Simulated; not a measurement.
# MnH2Te4, r2SCAN: a self-consistent calculation at fixed positions

Program: an electronic-structure code (development build), plane waves with its own PAW datasets. The cell is a known structure type with other elements put in, at an estimated volume. It was generated, and needn't be a real material.

## Input

Lengths are in Å, energies in eV and positions fractional. Keys for the starting density, mixing and convergence are left out.

```yaml
crystal:
  lattice:
    - [1.975053, 3.420888, 0.0]
    - [-1.975053, 3.420888, 0.0]
    - [0.0, -2.280592, 12.429721]
  atoms:
    - { symbol: Mn, position: [0.0, 0.0, 0.0] }
    - { symbol: H, position: [0.4249, 0.4249, 0.2747] }
    - { symbol: H, position: [0.5751, 0.5751, 0.7253] }
    - { symbol: Te, position: [0.1333, 0.1333, 0.3999] }
    - { symbol: Te, position: [0.8667, 0.8667, 0.6001] }
    - { symbol: Te, position: [0.2944, 0.2944, 0.8832] }
    - { symbol: Te, position: [0.7056, 0.7056, 0.1168] }
kpoints:
  mp_grid: { grid: [5, 5, 2], shift: [0.5, 0.5, 0.0] }
magnetization:
  spin_polarized: false
scf:
  occupations: { method: fermi_dirac }
  lower_state_search: "off"
hamiltonian:
  pseudopotentials: { kind: paw }
  xc: r2scan
basis:
  ecutwfc: 500
```

## Result

- Free energy: -31909.3817 eV per cell, -4558.4831 eV per atom (its zero depends on the PAW datasets)
- Energy extrapolated to zero smearing: -31909.2332 eV per cell
- Valence electrons: 81
- k-points at the start of the run: 18
- Spin: not polarised

Electrons near each atom are the smooth valence density's integral over a sphere (radii in Å: Mn 1.40, H 0.66, Te 1.40). The spheres may overlap, only waves up to 11 Å⁻¹ are summed, and the values aren't ionic charges.

| Atom | Electrons |
|---|---|
| Mn 1 | 14.40 |
| H 2 | 0.46 |
| H 3 | 0.46 |
| Te 4 | 13.77 |
| Te 5 | 13.77 |
| Te 6 | 14.04 |
| Te 7 | 14.04 |

Long-wave Fourier components of the smooth valence density, as its integral over the cell times exp(-iG·r), in electrons:

| h k l | d, Å | Re | Im |
|---|---|---|---|
| 0 0 1 | 12.430 | 12.3 | 0.00 |
| 0 0 2 | 6.215 | 23.2 | 0.00 |
| 0 0 3 | 4.143 | 6.25 | 0.00 |
| 0 1 0 | 3.407 | 18.0 | 0.00 |
| 1 0 0 | 3.407 | 18.0 | 0.00 |
| 1 1 -1 | 3.407 | 18.0 | 0.00 |
| 0 1 -1 | 3.365 | -7.62 | 0.00 |
| 1 0 -1 | 3.365 | -7.62 | 0.00 |
| 1 1 0 | 3.365 | -7.62 | 0.00 |
| 0 1 1 | 3.212 | -0.10 | 0.00 |
| 1 0 1 | 3.212 | -0.10 | 0.00 |
| 1 1 -2 | 3.212 | -0.12 | 0.00 |
| 0 1 -2 | 3.109 | -17.0 | 0.00 |
| 1 0 -2 | 3.109 | -17.0 | 0.00 |

This state isn't known to be the ground state.
